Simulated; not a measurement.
# Pb3C6Se6, r2SCAN: a self-consistent calculation at fixed positions

Program: an electronic-structure code (development build), plane waves with its own PAW datasets. The cell is a known structure type with other elements put in, at an estimated volume, with no exact symmetry. It was generated, and needn't be a real material.

## Input

Lengths are in Å, energies in eV and positions fractional. Keys for the starting density, mixing and convergence are left out.

```yaml
crystal:
  lattice:
    - [9.32961739, 0.04343703, 0.05596328]
    - [-4.62718567, 8.35802332, -0.09461231]
    - [0.02470649, -0.03396664, 4.20535572]
  atoms:
    - { symbol: Pb, position: [0.499528, 0.500021, 0.500166] }
    - { symbol: Pb, position: [0.999169, 0.499506, 0.504212] }
    - { symbol: Pb, position: [0.497093, 0.99837, 0.5078] }
    - { symbol: C, position: [0.910566, 0.822827, 0.000112] }
    - { symbol: C, position: [0.084812, 0.910295, 0.003164] }
    - { symbol: C, position: [0.174346, 0.088815, 0.000211] }
    - { symbol: C, position: [0.087258, 0.176934, 0.995804] }
    - { symbol: C, position: [0.912018, 0.090973, 0.995618] }
    - { symbol: C, position: [0.824933, 0.916743, 0.005027] }
    - { symbol: Se, position: [0.795769, 0.595025, 0.99537] }
    - { symbol: Se, position: [0.206856, 0.795756, 0.003504] }
    - { symbol: Se, position: [0.407756, 0.203129, 0.992144] }
    - { symbol: Se, position: [0.206374, 0.412989, 0.009754] }
    - { symbol: Se, position: [0.797631, 0.205429, 0.998339] }
    - { symbol: Se, position: [0.592483, 0.793981, 0.999174] }
kpoints:
  mp_grid: { grid: [3, 2, 4], shift: [0.5, 0.0, 0.5] }
magnetization:
  spin_polarized: false
scf:
  occupations: { method: fermi_dirac }
  lower_state_search: "off"
hamiltonian:
  pseudopotentials: { kind: paw }
  xc: r2scan
basis:
  ecutwfc: 500
```

## Result

- Free energy: -70140.0936 eV per cell, -4676.0062 eV per atom (its zero depends on the PAW datasets)
- Energy extrapolated to zero smearing: -70140.0923 eV per cell
- Valence electrons: 162
- k-points at the start of the run: 12
- Spin: not polarised

Electrons near each atom are the smooth valence density's integral over a sphere (radii in Å: Pb 1.40, C 1.06, Se 1.40). The spheres may overlap, only waves up to 11 Å⁻¹ are summed, and the values aren't ionic charges.

| Atom | Electrons |
|---|---|
| Pb 1 | 11.77 |
| Pb 2 | 11.77 |
| Pb 3 | 11.78 |
| C 4 | 4.39 |
| C 5 | 4.32 |
| C 6 | 4.34 |
| C 7 | 4.38 |
| C 8 | 4.43 |
| C 9 | 4.34 |
| Se 10 | 15.20 |
| Se 11 | 15.18 |
| Se 12 | 15.19 |
| Se 13 | 15.12 |
| Se 14 | 15.26 |
| Se 15 | 15.19 |

Long-wave Fourier components of the smooth valence density, as its integral over the cell times exp(-iG·r), in electrons:

| h k l | d, Å | Re | Im |
|---|---|---|---|
| 0 1 0 | 8.379 | -5.12 | 0.65 |
| 1 0 0 | 8.183 | -4.96 | -0.24 |
| 1 -1 0 | 8.119 | -4.73 | 0.46 |
| 1 1 0 | 4.812 | -19.2 | -0.32 |
| 1 -2 0 | 4.773 | -19.4 | -1.07 |
| 2 -1 0 | 4.664 | -19.2 | 1.21 |
| 0 0 1 | 4.205 | 66.1 | 0.88 |
| 0 2 0 | 4.189 | -1.84 | -0.64 |
| 2 0 0 | 4.092 | -2.13 | 1.46 |
| 2 -2 0 | 4.059 | -1.35 | -0.31 |
| 0 1 -1 | 3.783 | 13.5 | -0.25 |
| 1 -1 1 | 3.762 | 15.4 | 0.04 |
| 1 0 1 | 3.744 | 12.8 | -0.73 |
| 1 0 -1 | 3.736 | 15.0 | 1.00 |

This state isn't known to be the ground state.
